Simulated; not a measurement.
# TiTe, a composed functional: a self-consistent calculation at fixed positions

Program: an electronic-structure code (development build), plane waves with its own PAW datasets. The cell is a known structure type with other elements put in, at an estimated volume. It was generated, and needn't be a real material.

## Input

Lengths are in Å, energies in eV and positions fractional. Keys for the starting density, mixing and convergence are left out.

```yaml
crystal:
  lattice:
    - [0.0, 3.01981561, 3.01981561]
    - [3.01981561, 0.0, 3.01981561]
    - [3.01981561, 3.01981561, 0.0]
  atoms:
    - { symbol: Ti, position: [0.0, 0.0, 0.0] }
    - { symbol: Te, position: [0.5, 0.5, 0.5] }
kpoints:
  mp_grid: { grid: [5, 5, 5], shift: [0.0, 0.0, 0.0] }
magnetization:
  spin_polarized: false
scf:
  occupations: { method: gaussian, width: 0.0165 }
  lower_state_search: "off"
hamiltonian:
  pseudopotentials: { kind: paw }
  xc: { exchange: r2scan, correlation: pbe }
basis:
  ecutwfc: 500
```

## Result

- Free energy: -9499.0365 eV per cell, -4749.5182 eV per atom (its zero depends on the PAW datasets)
- Energy extrapolated to zero smearing: -9499.0365 eV per cell
- Valence electrons: 28
- k-points at the start of the run: 10
- Spin: not polarised

Electrons near each atom are the smooth valence density's integral over a sphere (radii in Å: Ti 1.40, Te 1.40). The spheres may overlap, only waves up to 11 Å⁻¹ are summed, and the values aren't ionic charges.

| Atom | Electrons |
|---|---|
| Ti 1 | 10.45 |
| Te 2 | 14.18 |

Long-wave Fourier components of the smooth valence density, as its integral over the cell times exp(-iG·r), in electrons:

| h k l | d, Å | Re | Im |
|---|---|---|---|
| 0 0 1 | 3.487 | -2.58 | 0.00 |
| 0 1 0 | 3.487 | -2.58 | 0.00 |
| 1 0 0 | 3.487 | -2.58 | 0.00 |
| 1 1 1 | 3.487 | -2.58 | 0.00 |
| 0 1 1 | 3.020 | 16.7 | 0.00 |
| 1 0 1 | 3.020 | 16.7 | 0.00 |
| 1 1 0 | 3.020 | 16.7 | 0.00 |
| 0 1 -1 | 2.135 | 11.8 | 0.00 |
| 1 0 -1 | 2.135 | 11.8 | 0.00 |
| 1 1 2 | 2.135 | 11.8 | 0.00 |
| 1 -1 0 | 2.135 | 11.8 | 0.00 |
| 1 2 1 | 2.135 | 11.8 | 0.00 |
| 2 1 1 | 2.135 | 11.8 | 0.00 |
| 0 1 2 | 1.821 | -0.86 | 0.00 |

This state isn't known to be the ground state.
